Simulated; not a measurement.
# O7SrNb2Li2, a composed functional: a self-consistent calculation at fixed positions

Program: an electronic-structure code (development build), plane waves with its own PAW datasets. The cell is strained, with displaced atoms. It was generated, and needn't be a real material.

## Input

Lengths are in Å, energies in eV and positions fractional. Keys for the starting density, mixing and convergence are left out.

```yaml
crystal:
  lattice:
    - [-2.74802, 2.641753, -0.055618]
    - [2.897571, -0.029484, 8.790813]
    - [2.830812, 2.724435, 0.011565]
  atoms:
    - { symbol: O, position: [0.285793, 0.578962, 0.691529] }
    - { symbol: O, position: [0.704004, 0.422242, 0.290411] }
    - { symbol: Sr, position: [0.013851, 0.00242, 0.958294] }
    - { symbol: O, position: [0.499056, 0.018047, 0.525875] }
    - { symbol: Nb, position: [0.396315, 0.778143, 0.625103] }
    - { symbol: Nb, position: [0.585342, 0.219995, 0.369136] }
    - { symbol: Li, position: [0.234093, 0.497622, 0.256562] }
    - { symbol: Li, position: [0.732817, 0.489919, 0.757297] }
    - { symbol: O, position: [0.091942, 0.214783, 0.340798] }
    - { symbol: O, position: [0.425021, 0.788471, 0.124439] }
    - { symbol: O, position: [0.86744, 0.774725, 0.629392] }
    - { symbol: O, position: [0.599242, 0.206733, 0.903861] }
kpoints:
  mp_grid: { grid: [5, 2, 5], shift: [0.5, 0.0, 0.0] }
magnetization:
  spin_polarized: false
scf:
  occupations: { method: fermi_dirac }
  lower_state_search: "off"
hamiltonian:
  pseudopotentials: { kind: paw }
  xc: { exchange: rpw86, correlation: lda }
basis:
  ecutwfc: 420
```

## Result

- Free energy: -17397.9650 eV per cell, -1449.8304 eV per atom (its zero depends on the PAW datasets)
- Energy extrapolated to zero smearing: -17397.9650 eV per cell
- Valence electrons: 84
- k-points at the start of the run: 26
- Spin: not polarised

Electrons near each atom are the smooth valence density's integral over a sphere (radii in Å: O 0.95, Sr 1.40, Nb 1.40, Li 1.40). The spheres may overlap, only waves up to 11 Å⁻¹ are summed, and the values aren't ionic charges.

| Atom | Electrons |
|---|---|
| O 1 | 5.90 |
| O 2 | 5.91 |
| Sr 3 | 8.17 |
| O 4 | 6.01 |
| Nb 5 | 12.80 |
| Nb 6 | 13.25 |
| Li 7 | 3.29 |
| Li 8 | 3.24 |
| O 9 | 5.94 |
| O 10 | 5.87 |
| O 11 | 5.94 |
| O 12 | 5.91 |

Long-wave Fourier components of the smooth valence density, as its integral over the cell times exp(-iG·r), in electrons:

| h k l | d, Å | Re | Im |
|---|---|---|---|
| 0 1 0 | 8.754 | 8.25 | -0.88 |
| 0 2 0 | 4.377 | -13.9 | -2.26 |
| 0 1 1 | 3.835 | -15.4 | 0.73 |
| 0 0 1 | 3.827 | -12.3 | 0.63 |
| 1 -1 0 | 3.743 | -12.5 | -0.35 |
| 1 0 0 | 3.699 | -16.3 | 0.31 |
| 0 2 1 | 3.265 | 11.2 | 4.14 |
| 0 1 -1 | 3.250 | 17.6 | -3.02 |
| 1 -2 0 | 3.232 | 15.4 | -1.51 |
| 1 1 0 | 3.148 | 10.3 | -0.39 |
| 0 3 0 | 2.918 | -13.6 | -3.03 |
| 1 -1 -1 | 2.788 | 8.49 | -0.33 |
| 1 0 1 | 2.682 | 8.22 | 1.02 |
| 1 -2 -1 | 2.676 | 0.74 | 0.93 |

This state isn't known to be the ground state.
